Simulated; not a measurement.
# Ni6Sn3V3, a composed functional: a self-consistent calculation at fixed positions

Program: an electronic-structure code (development build), plane waves with its own PAW datasets. The cell is a slab in vacuum. It was generated, and needn't be a real material.

## Input

Lengths are in Å, energies in eV and positions fractional. Keys for the starting density, mixing and convergence are left out.

```yaml
crystal:
  lattice:
    - [4.314098, 0.0, 0.0]
    - [2.262446, -3.653754, 0.0]
    - [0.0, 0.0, 22.236385]
  atoms:
    - { symbol: Ni, position: [0.515206, 0.538826, 0.133417] }
    - { symbol: Ni, position: [0.827741, 0.91001, 0.27554] }
    - { symbol: Ni, position: [0.102692, 0.255768, 0.429922] }
    - { symbol: Ni, position: [0.878372, 0.863945, 0.056387] }
    - { symbol: Ni, position: [0.167675, 0.243698, 0.210466] }
    - { symbol: Ni, position: [0.438183, 0.610117, 0.361878] }
    - { symbol: Sn, position: [0.168595, 0.213226, 0.092696] }
    - { symbol: Sn, position: [0.497996, 0.531945, 0.244335] }
    - { symbol: Sn, position: [0.748283, 0.932907, 0.397854] }
    - { symbol: V, position: [0.530821, 0.532923, 0.017473] }
    - { symbol: V, position: [0.840152, 0.850107, 0.172664] }
    - { symbol: V, position: [0.124467, 0.260268, 0.319682] }
kpoints:
  mp_grid: { grid: [5, 5, 1], shift: [0.5, 0.0, 0.0] }
magnetization:
  spin_polarized: false
scf:
  occupations: { method: fermi_dirac }
  lower_state_search: "off"
hamiltonian:
  pseudopotentials: { kind: paw }
  xc: { exchange: r2scan, correlation: pbesol }
basis:
  ecutwfc: 500
```

## Result

- Free energy: -61999.6726 eV per cell, -5166.6394 eV per atom (its zero depends on the PAW datasets)
- Energy extrapolated to zero smearing: -61999.4747 eV per cell
- Valence electrons: 189
- k-points at the start of the run: 13
- Spin: not polarised

Electrons near each atom are the smooth valence density's integral over a sphere (radii in Å: Ni 1.38, Sn 1.40, V 1.40). The spheres may overlap, only waves up to 11 Å⁻¹ are summed, and the values aren't ionic charges.

| Atom | Electrons |
|---|---|
| Ni 1 | 17.97 |
| Ni 2 | 18.09 |
| Ni 3 | 17.56 |
| Ni 4 | 17.83 |
| Ni 5 | 18.09 |
| Ni 6 | 17.80 |
| Sn 7 | 12.60 |
| Sn 8 | 12.77 |
| Sn 9 | 12.54 |
| V 10 | 11.83 |
| V 11 | 12.37 |
| V 12 | 12.28 |

Long-wave Fourier components of the smooth valence density, as its integral over the cell times exp(-iG·r), in electrons:

| h k l | d, Å | Re | Im |
|---|---|---|---|
| 0 0 1 | 22.236 | 16.8 | -130 |
| 0 0 2 | 11.118 | -19.5 | -4.72 |
| 0 0 3 | 7.412 | 13.0 | -33.8 |
| 0 0 4 | 5.559 | -12.4 | -3.94 |
| 0 0 5 | 4.447 | 17.0 | -19.7 |
| 1 1 0 | 3.762 | 0.76 | 0.33 |
| 1 1 1 | 3.709 | 14.4 | 12.2 |
| 1 1 -1 | 3.709 | 10.9 | 8.63 |
| 0 0 6 | 3.706 | -19.6 | -15.6 |
| 1 0 0 | 3.668 | 6.02 | 1.62 |
| 0 1 0 | 3.654 | -6.13 | -0.66 |
| 1 0 1 | 3.619 | -7.54 | 7.04 |
| 1 0 -1 | 3.619 | -5.90 | 14.6 |
| 0 1 1 | 3.605 | -7.51 | 16.8 |

This state isn't known to be the ground state.
